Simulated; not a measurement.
# O4Ag4, a composed functional: a self-consistent calculation at fixed positions

Program: an electronic-structure code (development build), plane waves with its own PAW datasets. The cell matches entry 4031660 of the Crystallography Open Database, at 0.993 times its volume per atom.

## Input

Lengths are in Å, energies in eV and positions fractional. Keys for the starting density, mixing and convergence are left out.

```yaml
crystal:
  lattice:
    - [5.83648058, 0.0, 0.0]
    - [0.0, 3.47195768, 0.0]
    - [-1.65005786, 0.0, 5.23331772]
  atoms:
    - { symbol: O, position: [0.75, 0.25, 0.25] }
    - { symbol: O, position: [0.25, 0.75, 0.25] }
    - { symbol: O, position: [0.25, 0.75, 0.75] }
    - { symbol: O, position: [0.75, 0.25, 0.75] }
    - { symbol: Ag, position: [0.0, 0.0, 0.0] }
    - { symbol: Ag, position: [0.0, 0.5, 0.5] }
    - { symbol: Ag, position: [0.5, 0.0, 0.5] }
    - { symbol: Ag, position: [0.5, 0.5, 0.0] }
kpoints:
  mp_grid: { grid: [3, 5, 4], shift: [0.0, 0.5, 0.5] }
magnetization:
  spin_polarized: false
scf:
  occupations: { method: fermi_dirac }
  lower_state_search: "off"
hamiltonian:
  pseudopotentials: { kind: paw }
  xc: { exchange: { rpw86: 0.35, slater: 0.65 }, correlation: pbe }
basis:
  ecutwfc: 420
```

## Result

- Free energy: -32158.2921 eV per cell, -4019.7865 eV per atom (its zero depends on the PAW datasets)
- Energy extrapolated to zero smearing: -32158.2120 eV per cell
- Valence electrons: 100
- k-points at the start of the run: 18
- Spin: not polarised

Electrons near each atom are the smooth valence density's integral over a sphere (radii in Å: O 0.95, Ag 1.40). The spheres may overlap, only waves up to 11 Å⁻¹ are summed, and the values aren't ionic charges.

| Atom | Electrons |
|---|---|
| O 1 | 5.64 |
| O 2 | 5.64 |
| O 3 | 5.64 |
| O 4 | 5.64 |
| Ag 5 | 18.50 |
| Ag 6 | 18.50 |
| Ag 7 | 18.50 |
| Ag 8 | 18.50 |

Long-wave Fourier components of the smooth valence density, as its integral over the cell times exp(-iG·r), in electrons:

| h k l | d, Å | Re | Im |
|---|---|---|---|
| 1 1 0 | 2.946 | 17.2 | 0.00 |
| 1 -1 0 | 2.946 | -17.2 | 0.00 |
| 2 0 0 | 2.783 | 30.6 | 0.00 |
| 1 1 -1 | 2.762 | 46.9 | 0.00 |
| 1 -1 -1 | 2.762 | 46.9 | 0.00 |
| 0 0 2 | 2.617 | 29.1 | 0.00 |
| 1 1 1 | 2.409 | 41.7 | 0.00 |
| 1 -1 1 | 2.409 | 41.7 | 0.00 |
| 2 0 -2 | 2.279 | 53.0 | 0.00 |
| 1 1 -2 | 2.132 | -12.7 | 0.00 |
| 1 -1 -2 | 2.132 | 12.7 | 0.00 |
| 1 1 2 | 1.818 | -10.4 | 0.00 |
| 1 -1 2 | 1.818 | 10.4 | 0.00 |
| 0 2 0 | 1.736 | 17.4 | 0.00 |

This state isn't known to be the ground state.
